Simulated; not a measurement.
# P6Sr6, PBE: a self-consistent calculation at fixed positions

Program: an electronic-structure code (development build), plane waves with its own PAW datasets. The cell is strained, with displaced atoms. It was generated, and needn't be a real material.

## Input

Lengths are in Å, energies in eV and positions fractional. Keys for the starting density, mixing and convergence are left out.

```yaml
crystal:
  lattice:
    - [4.07364, 6.972559, 0.028204]
    - [-4.115527, 6.996742, 0.076142]
    - [-0.03596, 0.045191, 6.322801]
  atoms:
    - { symbol: P, position: [0.335126, 0.333608, 0.174839] }
    - { symbol: P, position: [0.355395, 0.356242, 0.87983] }
    - { symbol: P, position: [0.659707, 0.684927, 0.135317] }
    - { symbol: P, position: [0.664645, 0.672604, 0.835594] }
    - { symbol: P, position: [0.033416, 0.967769, 0.329742] }
    - { symbol: P, position: [0.954376, 0.025937, 0.68893] }
    - { symbol: Sr, position: [0.360899, 0.712989, 0.992948] }
    - { symbol: Sr, position: [0.732119, 0.993007, 0.99119] }
    - { symbol: Sr, position: [0.019584, 0.290097, 0.039065] }
    - { symbol: Sr, position: [0.659796, 0.337398, 0.444087] }
    - { symbol: Sr, position: [0.395675, 0.983907, 0.467654] }
    - { symbol: Sr, position: [0.967652, 0.618227, 0.473217] }
kpoints:
  mp_grid: { grid: [3, 3, 3], shift: [0.0, 0.5, 0.5] }
magnetization:
  spin_polarized: false
scf:
  occupations: { method: fermi_dirac }
  lower_state_search: "off"
hamiltonian:
  pseudopotentials: { kind: paw }
  xc: pbe
basis:
  ecutwfc: 420
```

## Result

- Free energy: -25806.7028 eV per cell, -2150.5586 eV per atom (its zero depends on the PAW datasets)
- Energy extrapolated to zero smearing: -25806.6737 eV per cell
- Valence electrons: 90
- k-points at the start of the run: 14
- Spin: not polarised

Electrons near each atom are the smooth valence density's integral over a sphere (radii in Å: P 1.39, Sr 1.40). The spheres may overlap, only waves up to 11 Å⁻¹ are summed, and the values aren't ionic charges.

| Atom | Electrons |
|---|---|
| P 1 | 4.99 |
| P 2 | 4.90 |
| P 3 | 5.15 |
| P 4 | 5.07 |
| P 5 | 4.45 |
| P 6 | 4.46 |
| Sr 7 | 8.31 |
| Sr 8 | 8.13 |
| Sr 9 | 8.08 |
| Sr 10 | 8.04 |
| Sr 11 | 8.01 |
| Sr 12 | 7.99 |

Long-wave Fourier components of the smooth valence density, as its integral over the cell times exp(-iG·r), in electrons:

| h k l | d, Å | Re | Im |
|---|---|---|---|
| 0 1 0 | 7.082 | 2.09 | 0.59 |
| 1 0 0 | 7.046 | -1.95 | 5.03 |
| 1 1 0 | 6.984 | -0.92 | -3.24 |
| 0 0 1 | 6.322 | 6.80 | -6.98 |
| 0 1 1 | 4.757 | -4.63 | 2.43 |
| 1 1 1 | 4.721 | -1.42 | 0.27 |
| 1 0 -1 | 4.712 | -1.97 | -1.34 |
| 1 0 1 | 4.700 | -5.49 | -2.43 |
| 0 1 -1 | 4.676 | 1.22 | -0.17 |
| 1 1 -1 | 4.653 | 2.23 | -2.75 |
| 1 -1 0 | 4.094 | 0.87 | 4.41 |
| 1 2 0 | 4.058 | 7.27 | -1.58 |
| 2 1 0 | 4.037 | -5.61 | 2.81 |
| 0 2 0 | 3.541 | -1.42 | 1.93 |

This state isn't known to be the ground state.
